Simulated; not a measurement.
# Lu3SnGa2Mn3, r2SCAN: a self-consistent calculation at fixed positions

Program: an electronic-structure code (development build), plane waves with its own PAW datasets. The cell is a known structure type with other elements put in, then strained and with its atoms displaced. It was generated, and needn't be a real material.

## Input

Lengths are in Å, energies in eV and positions fractional. Keys for the starting density, mixing and convergence are left out.

```yaml
crystal:
  lattice:
    - [3.716865, 6.457513, 0.211574]
    - [-3.367783, 6.25597, -0.061801]
    - [0.166832, 0.05277, 4.312533]
  atoms:
    - { symbol: Lu, position: [0.538915, 0.434036, 0.502536] }
    - { symbol: Lu, position: [0.413547, 0.024665, 0.505779] }
    - { symbol: Lu, position: [0.033922, 0.553185, 0.511799] }
    - { symbol: Sn, position: [0.987312, 0.995812, 0.485179] }
    - { symbol: Ga, position: [0.344342, 0.33488, 0.987128] }
    - { symbol: Ga, position: [0.70248, 0.631628, 0.015587] }
    - { symbol: Mn, position: [0.23918, 0.766651, 0.032873] }
    - { symbol: Mn, position: [0.745416, 0.998596, 0.030573] }
    - { symbol: Mn, position: [0.051596, 0.21222, 0.032562] }
kpoints:
  mp_grid: { grid: [3, 3, 4], shift: [0.0, 0.0, 0.5] }
magnetization:
  spin_polarized: false
scf:
  occupations: { method: fermi_dirac }
  lower_state_search: "off"
hamiltonian:
  pseudopotentials: { kind: paw }
  xc: r2scan
basis:
  ecutwfc: 500
```

## Result

- Free energy: -69559.0039 eV per cell, -7728.7782 eV per atom (its zero depends on the PAW datasets)
- Energy extrapolated to zero smearing: -69558.7492 eV per cell
- Valence electrons: 160
- k-points at the start of the run: 18
- Spin: not polarised

Electrons near each atom are the smooth valence density's integral over a sphere (radii in Å: Lu 1.40, Sn 1.40, Ga 1.40, Mn 1.40). The spheres may overlap, only waves up to 11 Å⁻¹ are summed, and the values aren't ionic charges.

| Atom | Electrons |
|---|---|
| Lu 1 | 22.80 |
| Lu 2 | 22.77 |
| Lu 3 | 22.79 |
| Sn 4 | 12.43 |
| Ga 5 | 12.30 |
| Ga 6 | 11.97 |
| Mn 7 | 14.26 |
| Mn 8 | 14.16 |
| Mn 9 | 14.24 |

Long-wave Fourier components of the smooth valence density, as its integral over the cell times exp(-iG·r), in electrons:

| h k l | d, Å | Re | Im |
|---|---|---|---|
| 1 1 0 | 6.348 | -4.90 | 8.35 |
| 1 0 0 | 6.319 | -3.60 | -12.9 |
| 0 1 0 | 6.033 | -3.21 | -5.88 |
| 0 0 1 | 4.302 | -13.3 | -6.10 |
| 2 1 0 | 3.720 | -8.13 | 4.72 |
| 1 0 1 | 3.694 | 10.7 | 3.28 |
| 0 1 -1 | 3.598 | 8.99 | 7.77 |
| 1 1 1 | 3.596 | 3.87 | -11.2 |
| 1 2 0 | 3.546 | -3.38 | -5.60 |
| 1 -1 0 | 3.530 | 4.61 | -11.0 |
| 1 1 -1 | 3.527 | 8.31 | -2.42 |
| 1 0 -1 | 3.433 | 7.86 | 8.79 |
| 0 1 1 | 3.415 | 11.5 | -1.32 |
| 2 2 0 | 3.174 | 24.6 | 5.52 |

This state isn't known to be the ground state.
